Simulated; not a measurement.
# N5P3, PBE: a self-consistent calculation at fixed positions

Program: an electronic-structure code (development build), plane waves with its own PAW datasets. The cell is a crystal's, with a point defect. It was generated, and needn't be a real material.

## Input

Lengths are in Å, energies in eV and positions fractional. Keys for the starting density, mixing and convergence are left out.

```yaml
crystal:
  lattice:
    - [0.07725, 2.629242, 0.046908]
    - [0.018828, 0.07899, 4.479574]
    - [6.323177, 1.465392, -2.188795]
  atoms:
    - { symbol: "N", position: [0.094681, 0.968481, 0.793738] }
    - { symbol: P, position: [0.894601, 0.178772, 0.210413] }
    - { symbol: "N", position: [0.495859, 0.518179, 0.000105] }
    - { symbol: "N", position: [0.683197, 0.768628, 0.634181] }
    - { symbol: P, position: [0.328009, 0.137193, 0.35823] }
    - { symbol: P, position: [0.994772, 0.315468, 0.998446] }
    - { symbol: "N", position: [0.756461, 0.942888, 0.455321] }
    - { symbol: "N", position: [0.239823, 0.499744, 0.557609] }
kpoints:
  mp_grid: { grid: [7, 4, 3], shift: [0.0, 0.0, 0.5] }
magnetization:
  spin_polarized: false
scf:
  occupations: { method: fermi_dirac }
  lower_state_search: "off"
hamiltonian:
  pseudopotentials: { kind: paw }
  xc: pbe
basis:
  ecutwfc: 420
```

## Result

- Free energy: -4165.6712 eV per cell, -520.7089 eV per atom (its zero depends on the PAW datasets)
- Energy extrapolated to zero smearing: -4165.6194 eV per cell
- Valence electrons: 40
- k-points at the start of the run: 43
- Spin: not polarised

Electrons near each atom are the smooth valence density's integral over a sphere (radii in Å: N 1.02, P 1.39). The spheres may overlap, only waves up to 11 Å⁻¹ are summed, and the values aren't ionic charges.

| Atom | Electrons |
|---|---|
| N 1 | 4.94 |
| P 2 | 7.25 |
| N 3 | 5.33 |
| N 4 | 4.72 |
| P 5 | 7.82 |
| P 6 | 7.94 |
| N 7 | 5.08 |
| N 8 | 4.88 |

Long-wave Fourier components of the smooth valence density, as its integral over the cell times exp(-iG·r), in electrons:

| h k l | d, Å | Re | Im |
|---|---|---|---|
| 0 0 1 | 6.285 | -3.33 | 1.19 |
| 0 1 0 | 4.227 | 2.09 | -1.06 |
| 0 1 -1 | 4.208 | 2.42 | -3.94 |
| 0 0 2 | 3.143 | 5.15 | -0.81 |
| 0 1 1 | 3.070 | -9.38 | -4.14 |
| 0 1 -2 | 3.049 | -10.3 | -5.25 |
| 1 0 1 | 2.600 | 1.50 | -0.34 |
| 1 0 0 | 2.539 | 0.26 | 0.62 |
| 1 1 0 | 2.300 | 1.62 | 1.80 |
| 1 0 2 | 2.286 | -3.11 | 2.13 |
| 0 2 -1 | 2.239 | 2.04 | -2.94 |
| 1 -1 1 | 2.230 | 1.33 | -1.27 |
| 1 1 1 | 2.200 | 6.54 | -4.62 |
| 0 1 2 | 2.199 | -3.59 | 4.68 |

This state isn't known to be the ground state.
